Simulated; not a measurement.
# Li3Au, PBE with spin-orbit coupling: a self-consistent calculation at fixed positions

Program: an electronic-structure code (development build), plane waves with its own PAW datasets. The cell is strained, with displaced atoms. It was generated, and needn't be a real material.

## Input

Lengths are in Å, energies in eV and positions fractional. Keys for the starting density, mixing and convergence are left out.

```yaml
crystal:
  lattice:
    - [-0.050211, 3.134667, 3.027675]
    - [3.215554, 0.021553, 2.95591]
    - [3.261093, 3.108441, -0.023985]
  atoms:
    - { symbol: Li, position: [0.241117, 0.290302, 0.245233] }
    - { symbol: Li, position: [0.726139, 0.747503, 0.762612] }
    - { symbol: Li, position: [0.513987, 0.52521, 0.492615] }
    - { symbol: Au, position: [0.037528, 0.03502, 0.958015] }
kpoints:
  mp_grid: { grid: [5, 5, 5], shift: [0.5, 0.0, 0.0] }
magnetization:
  noncollinear: true
  spin_orbit: true
scf:
  occupations: { method: gaussian, width: 0.1307 }
hamiltonian:
  pseudopotentials: { kind: paw_fr }
  xc: pbe
basis:
  ecutwfc: 420
```

## Result

- Free energy: -13802.3941 eV per cell, -3450.5985 eV per atom (its zero depends on the PAW datasets)
- Energy extrapolated to zero smearing: -13802.3870 eV per cell
- Valence electrons: 28
- k-points at the start of the run: 63
- Spin: spinor wavefunctions, with every site's spin moment under 0.01 μB

Electrons near each atom are the smooth valence density's integral over a sphere (radii in Å: Li 1.40, Au 1.40). The spheres may overlap, only waves up to 11 Å⁻¹ are summed, and the values aren't ionic charges.

| Atom | Electrons |
|---|---|
| Li 1 | 2.88 |
| Li 2 | 2.90 |
| Li 3 | 2.65 |
| Au 4 | 17.84 |

Long-wave Fourier components of the smooth valence density, as its integral over the cell times exp(-iG·r), in electrons:

| h k l | d, Å | Re | Im |
|---|---|---|---|
| 1 0 0 | 3.661 | 11.0 | -3.06 |
| 0 0 1 | 3.618 | 11.2 | 3.45 |
| 1 1 1 | 3.584 | 11.7 | -2.20 |
| 0 1 0 | 3.549 | 10.5 | -2.54 |
| 0 1 1 | 3.262 | 10.6 | 0.90 |
| 1 0 1 | 3.111 | 10.1 | -0.03 |
| 1 1 0 | 3.002 | 8.59 | -5.53 |
| 1 -1 0 | 2.252 | 13.0 | 0.67 |
| 1 1 2 | 2.250 | 13.1 | 0.16 |
| 1 0 -1 | 2.244 | 12.0 | -3.81 |
| 2 1 1 | 2.177 | 11.8 | -3.57 |
| 1 2 1 | 2.176 | 11.7 | -4.22 |
| 0 1 -1 | 2.144 | 11.4 | -4.23 |
| 1 -1 -1 | 1.964 | 4.93 | -1.92 |

This state isn't known to be the ground state.
